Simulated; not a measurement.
# Sb4ZnIn2, PBE: a self-consistent calculation at fixed positions

Program: an electronic-structure code (development build), plane waves with its own PAW datasets. The cell is a known structure type with other elements put in, then strained and with its atoms displaced. It was generated, and needn't be a real material.

## Input

Lengths are in Å, energies in eV and positions fractional. Keys for the starting density, mixing and convergence are left out.

```yaml
crystal:
  lattice:
    - [4.129755, -0.046845, 0.099958]
    - [-2.105446, 3.462798, -0.109022]
    - [-1.75767, 0.951125, 13.020733]
  atoms:
    - { symbol: Sb, position: [0.460194, 0.540915, 0.378699] }
    - { symbol: Sb, position: [0.294434, 0.710361, 0.882396] }
    - { symbol: Sb, position: [0.891702, 0.137524, 0.619151] }
    - { symbol: Sb, position: [0.024267, 0.948104, 0.117611] }
    - { symbol: Zn, position: [0.389339, 0.614139, 0.186431] }
    - { symbol: In, position: [0.171327, 0.839033, 0.500708] }
    - { symbol: In, position: [0.943497, 0.057791, 0.812304] }
kpoints:
  mp_grid: { grid: [5, 5, 2], shift: [0.0, 0.5, 0.5] }
magnetization:
  spin_polarized: false
scf:
  occupations: { method: fermi_dirac }
  lower_state_search: "off"
hamiltonian:
  pseudopotentials: { kind: paw }
  xc: pbe
basis:
  ecutwfc: 420
```

## Result

- Free energy: -40448.7172 eV per cell, -5778.3882 eV per atom (its zero depends on the PAW datasets)
- Energy extrapolated to zero smearing: -40448.6476 eV per cell
- Valence electrons: 98
- k-points at the start of the run: 25
- Spin: not polarised

Electrons near each atom are the smooth valence density's integral over a sphere (radii in Å: Sb 1.40, Zn 1.40, In 1.40). The spheres may overlap, only waves up to 11 Å⁻¹ are summed, and the values aren't ionic charges.

| Atom | Electrons |
|---|---|
| Sb 1 | 13.15 |
| Sb 2 | 13.43 |
| Sb 3 | 13.26 |
| Sb 4 | 13.17 |
| Zn 5 | 11.59 |
| In 6 | 11.67 |
| In 7 | 12.03 |

Long-wave Fourier components of the smooth valence density, as its integral over the cell times exp(-iG·r), in electrons:

| h k l | d, Å | Re | Im |
|---|---|---|---|
| 0 0 1 | 13.073 | -2.84 | 0.70 |
| 0 0 2 | 6.537 | -0.34 | 0.05 |
| 0 0 3 | 4.358 | -27.2 | 0.32 |
| 1 -1 0 | 3.551 | 12.9 | 22.7 |
| 1 -1 -1 | 3.538 | 7.77 | 15.7 |
| 1 0 0 | 3.497 | 10.2 | -17.7 |
| 1 0 -1 | 3.435 | 11.2 | -21.8 |
| 0 1 0 | 3.434 | 9.29 | 17.8 |
| 0 1 1 | 3.367 | 13.7 | 23.4 |
| 1 -1 1 | 3.325 | -5.64 | -10.0 |
| 1 0 1 | 3.325 | -5.64 | 12.2 |
| 1 -1 -2 | 3.295 | -7.04 | -10.8 |
| 0 1 -1 | 3.278 | -7.36 | -9.19 |
| 0 0 4 | 3.268 | -29.5 | 0.03 |

This state isn't known to be the ground state.
